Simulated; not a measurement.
# Sb2Ti, a composed functional: a self-consistent calculation at fixed positions

Program: an electronic-structure code (development build), plane waves with its own PAW datasets. The cell is a known structure type with other elements put in, at an estimated volume. It was generated, and needn't be a real material.

## Input

Lengths are in Å, energies in eV and positions fractional. Keys for the starting density, mixing and convergence are left out.

```yaml
crystal:
  lattice:
    - [-2.214784, 2.214784, 2.959751]
    - [2.214784, -2.214784, 2.959751]
    - [2.214784, 2.214784, -2.959751]
  atoms:
    - { symbol: Sb, position: [0.75, 0.25, 0.5] }
    - { symbol: Sb, position: [0.25, 0.75, 0.5] }
    - { symbol: Ti, position: [0.0, 0.0, 0.0] }
kpoints:
  mp_grid: { grid: [3, 3, 4], shift: [0, 0, 0] }
magnetization:
  spin_polarized: false
scf:
  occupations: { method: fermi_dirac }
hamiltonian:
  pseudopotentials: { kind: paw }
  xc: { exchange: pbe, correlation: pbe, exx: { coeff: 0.362 } }
basis:
  ecutwfc: 420
```

## Result

The hybrid ran on the mesh above. Its free energy and density were then corrected to a 5×5×6 mesh, by adding the change that a PBE run showed between the two meshes.

- Free energy: -15476.7821 eV per cell, -5158.9274 eV per atom (its zero depends on the PAW datasets)
- Valence electrons: 42
- k-points at the start of the run: 14
- Spin: not polarised

Electrons near each atom are the smooth valence density's integral over a sphere (radii in Å: Sb 1.40, Ti 1.40). The spheres may overlap, only waves up to 11 Å⁻¹ are summed, and the values aren't ionic charges.

| Atom | Electrons |
|---|---|
| Sb 1 | 13.50 |
| Sb 2 | 13.50 |
| Ti 3 | 11.42 |

Long-wave Fourier components of the smooth valence density, as its integral over the cell times exp(-iG·r), in electrons:

| h k l | d, Å | Re | Im |
|---|---|---|---|
| 0 1 0 | 3.546 | 8.30 | 0.00 |
| 0 1 -1 | 3.546 | 8.30 | 0.00 |
| 1 0 0 | 3.546 | 8.30 | 0.00 |
| 1 0 -1 | 3.546 | 8.30 | 0.00 |
| 0 0 1 | 3.132 | -10.9 | 0.00 |
| 1 -1 0 | 3.132 | -10.9 | 0.00 |
| 1 1 -1 | 2.960 | -10.5 | 0.00 |
| 1 -1 1 | 2.215 | 18.6 | 0.00 |
| 1 -1 -1 | 2.215 | 18.6 | 0.00 |
| 0 2 -1 | 2.151 | 18.0 | 0.00 |
| 1 1 0 | 2.151 | 18.0 | 0.00 |
| 1 1 -2 | 2.151 | 18.0 | 0.00 |
| 2 0 -1 | 2.151 | 18.0 | 0.00 |
| 0 1 1 | 1.879 | 4.32 | 0.00 |

This state isn't known to be the ground state.
